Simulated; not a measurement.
# Ge2Ti6B, a composed functional: a self-consistent calculation at fixed positions

Program: an electronic-structure code (development build), plane waves with its own PAW datasets. The cell is a known structure type with other elements put in, at an estimated volume. It was generated, and needn't be a real material.

## Input

Lengths are in Å, energies in eV and positions fractional. Keys for the starting density, mixing and convergence are left out.

```yaml
crystal:
  lattice:
    - [3.44857, 5.973096, 0.0]
    - [-3.44857, 5.973096, 0.0]
    - [0.0, 0.0, 3.384643]
  atoms:
    - { symbol: Ge, position: [0.3333, 0.3334, 0.5] }
    - { symbol: Ge, position: [0.6667, 0.6666, 0.5] }
    - { symbol: Ti, position: [0.5996, 0.4004, 0.0] }
    - { symbol: Ti, position: [0.4004, 0.0, 0.0] }
    - { symbol: Ti, position: [0.0, 0.5996, 0.0] }
    - { symbol: Ti, position: [0.2418, 0.7582, 0.5] }
    - { symbol: Ti, position: [0.7582, 0.0, 0.5] }
    - { symbol: Ti, position: [0.0, 0.2418, 0.5] }
    - { symbol: B, position: [0.0, 0.0, 0.0] }
kpoints:
  mp_grid: { grid: [2, 2, 4], shift: [0, 0, 0] }
magnetization:
  spin_polarized: false
scf:
  occupations: { method: fermi_dirac, width: 0.0871 }
hamiltonian:
  pseudopotentials: { kind: paw }
  xc:
    exchange: pbe
    correlation: pbe
    exx: [{ coeff: 0.156, omega: 0.425 }, { coeff: 0.044 }]
basis:
  ecutwfc: 420
```

## Result

The hybrid ran on the mesh above. Its free energy and density were then corrected to a 3×3×5 mesh, by adding the change that a PBE run showed between the two meshes.

- Free energy: -23748.7226 eV per cell, -2638.7470 eV per atom (its zero depends on the PAW datasets)
- Valence electrons: 103
- k-points at the start of the run: 9
- Spin: not polarised

Electrons near each atom are the smooth valence density's integral over a sphere (radii in Å: Ge 1.40, Ti 1.40, B 1.15). The spheres may overlap, only waves up to 11 Å⁻¹ are summed, and the values aren't ionic charges.

| Atom | Electrons |
|---|---|
| Ge 1 | 13.29 |
| Ge 2 | 13.29 |
| Ti 3 | 10.87 |
| Ti 4 | 10.87 |
| Ti 5 | 10.87 |
| Ti 6 | 11.03 |
| Ti 7 | 11.03 |
| Ti 8 | 11.03 |
| B 9 | 2.73 |

Long-wave Fourier components of the smooth valence density, as its integral over the cell times exp(-iG·r), in electrons:

| h k l | d, Å | Re | Im |
|---|---|---|---|
| 0 1 0 | 5.973 | -5.02 | 0.00 |
| 1 0 0 | 5.973 | -5.00 | 0.00 |
| 1 1 0 | 5.973 | -5.00 | 0.00 |
| 1 2 0 | 3.449 | 4.91 | -1.86 |
| 1 -1 0 | 3.449 | 4.91 | -1.86 |
| 2 1 0 | 3.449 | 4.91 | 1.86 |
| 0 0 1 | 3.385 | -19.1 | 0.00 |
| 0 2 0 | 2.986 | -3.64 | 0.00 |
| 2 0 0 | 2.986 | -3.66 | 0.00 |
| 2 2 0 | 2.986 | -3.66 | 0.00 |
| 0 1 1 | 2.945 | -1.37 | 0.00 |
| 0 1 -1 | 2.945 | -1.37 | 0.00 |
| 1 0 1 | 2.945 | -1.38 | 0.00 |
| 1 0 -1 | 2.945 | -1.38 | 0.00 |

This state isn't known to be the ground state.
